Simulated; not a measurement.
# Y2Ni4P4, BLYP: a self-consistent calculation at fixed positions

Program: an electronic-structure code (development build), plane waves with its own PAW datasets. The cell is a known structure type with other elements put in, at an estimated volume. It was generated, and needn't be a real material.

## Input

Lengths are in Å, energies in eV and positions fractional. Keys for the starting density, mixing and convergence are left out.

```yaml
crystal:
  lattice:
    - [1.814917, 3.143528, 0.0]
    - [-1.814917, 3.143528, 0.0]
    - [0.0, 0.0, 15.790601]
  atoms:
    - { symbol: "Y", position: [0.0, 0.0, 0.5] }
    - { symbol: "Y", position: [0.0, 0.0, 0.0] }
    - { symbol: Ni, position: [0.6667, 0.6666, 0.32753] }
    - { symbol: Ni, position: [0.3334, 0.3333, 0.82753] }
    - { symbol: Ni, position: [0.6667, 0.6666, 0.17247] }
    - { symbol: Ni, position: [0.3333, 0.3333, 0.67247] }
    - { symbol: P, position: [0.3333, 0.3334, 0.39116] }
    - { symbol: P, position: [0.6666, 0.6667, 0.89116] }
    - { symbol: P, position: [0.3333, 0.3334, 0.10884] }
    - { symbol: P, position: [0.6667, 0.6667, 0.60884] }
kpoints:
  mp_grid: { grid: [6, 6, 2], shift: [0.0, 0.0, 0.0] }
magnetization:
  spin_polarized: false
scf:
  occupations: { method: fermi_dirac }
  lower_state_search: "off"
hamiltonian:
  pseudopotentials: { kind: paw }
  xc: blyp
basis:
  ecutwfc: 420
```

## Result

- Free energy: -34159.0915 eV per cell, -3415.9092 eV per atom (its zero depends on the PAW datasets)
- Energy extrapolated to zero smearing: -34158.9235 eV per cell
- Valence electrons: 114
- k-points at the start of the run: 26
- Spin: not polarised

Electrons near each atom are the smooth valence density's integral over a sphere (radii in Å: Y 1.40, Ni 1.38, P 1.39). The spheres may overlap, only waves up to 11 Å⁻¹ are summed, and the values aren't ionic charges.

| Atom | Electrons |
|---|---|
| Y 1 | 9.09 |
| Y 2 | 9.09 |
| Ni 3 | 17.60 |
| Ni 4 | 17.60 |
| Ni 5 | 17.60 |
| Ni 6 | 17.60 |
| P 7 | 4.81 |
| P 8 | 4.81 |
| P 9 | 4.81 |
| P 10 | 4.81 |

Long-wave Fourier components of the smooth valence density, as its integral over the cell times exp(-iG·r), in electrons:

| h k l | d, Å | Re | Im |
|---|---|---|---|
| 0 0 2 | 7.895 | -15.9 | 0.00 |
| 0 0 4 | 3.948 | -19.0 | 0.00 |
| 0 1 0 | 3.143 | -20.7 | -0.01 |
| 1 1 0 | 3.143 | -20.7 | 0.00 |
| 1 0 0 | 3.143 | -20.7 | 0.00 |
| 0 1 1 | 3.083 | 37.9 | 0.01 |
| 0 1 -1 | 3.083 | -37.9 | -0.01 |
| 1 1 1 | 3.083 | -37.9 | -0.01 |
| 1 1 -1 | 3.083 | 37.9 | 0.01 |
| 1 0 1 | 3.083 | 37.9 | -0.01 |
| 1 0 -1 | 3.083 | -37.9 | 0.01 |
| 0 1 2 | 2.921 | 24.5 | 0.01 |
| 0 1 -2 | 2.921 | 24.5 | 0.01 |
| 1 0 2 | 2.921 | 24.5 | -0.01 |

This state isn't known to be the ground state.
